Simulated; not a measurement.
# Pt4Sr2, PBE: a self-consistent calculation at fixed positions

Program: an electronic-structure code (development build), plane waves with its own PAW datasets. The cell is a known structure type with other elements put in, then strained and with its atoms displaced. It was generated, and needn't be a real material.

## Input

Lengths are in Å, energies in eV and positions fractional. Keys for the starting density, mixing and convergence are left out.

```yaml
crystal:
  lattice:
    - [-0.162345, 3.740653, 3.713775]
    - [3.745693, -0.08148, 3.63291]
    - [3.655118, 3.569213, 0.009095]
  atoms:
    - { symbol: Pt, position: [0.614761, 0.606985, 0.644428] }
    - { symbol: Pt, position: [0.112628, 0.611149, 0.642393] }
    - { symbol: Pt, position: [0.623336, 0.640565, 0.140795] }
    - { symbol: Pt, position: [0.595134, 0.106152, 0.644822] }
    - { symbol: Sr, position: [0.990593, 0.032302, 0.987575] }
    - { symbol: Sr, position: [0.2558, 0.2274, 0.23032] }
kpoints:
  mp_grid: { grid: [4, 4, 4], shift: [0.0, 0.0, 0.0] }
magnetization:
  spin_polarized: false
scf:
  occupations: { method: fermi_dirac }
  lower_state_search: "off"
hamiltonian:
  pseudopotentials: { kind: paw }
  xc: pbe
basis:
  ecutwfc: 420
```

## Result

- Free energy: -57183.2369 eV per cell, -9530.5395 eV per atom (its zero depends on the PAW datasets)
- Energy extrapolated to zero smearing: -57183.1991 eV per cell
- Valence electrons: 92
- k-points at the start of the run: 36
- Spin: not polarised

Electrons near each atom are the smooth valence density's integral over a sphere (radii in Å: Pt 1.40, Sr 1.40). The spheres may overlap, only waves up to 11 Å⁻¹ are summed, and the values aren't ionic charges.

| Atom | Electrons |
|---|---|
| Pt 1 | 17.42 |
| Pt 2 | 17.31 |
| Pt 3 | 17.43 |
| Pt 4 | 17.39 |
| Sr 5 | 8.37 |
| Sr 6 | 8.38 |

Long-wave Fourier components of the smooth valence density, as its integral over the cell times exp(-iG·r), in electrons:

| h k l | d, Å | Re | Im |
|---|---|---|---|
| 1 0 0 | 4.447 | -15.2 | 11.7 |
| 0 1 0 | 4.319 | -12.2 | 12.0 |
| 1 1 1 | 4.199 | -14.2 | -13.2 |
| 0 0 1 | 4.184 | -9.56 | 15.9 |
| 0 1 1 | 3.775 | 2.39 | -2.55 |
| 1 0 1 | 3.689 | 1.58 | 0.28 |
| 1 1 0 | 3.667 | -4.84 | -1.94 |
| 1 -1 0 | 2.732 | 7.80 | 0.32 |
| 1 0 -1 | 2.654 | 7.27 | 1.17 |
| 2 1 1 | 2.632 | 6.92 | 0.07 |
| 1 2 1 | 2.607 | 7.19 | -5.30 |
| 0 1 -1 | 2.571 | 7.02 | 0.74 |
| 1 1 2 | 2.554 | 7.42 | 4.55 |
| 1 -1 -1 | 2.326 | 12.9 | 17.3 |

This state isn't known to be the ground state.
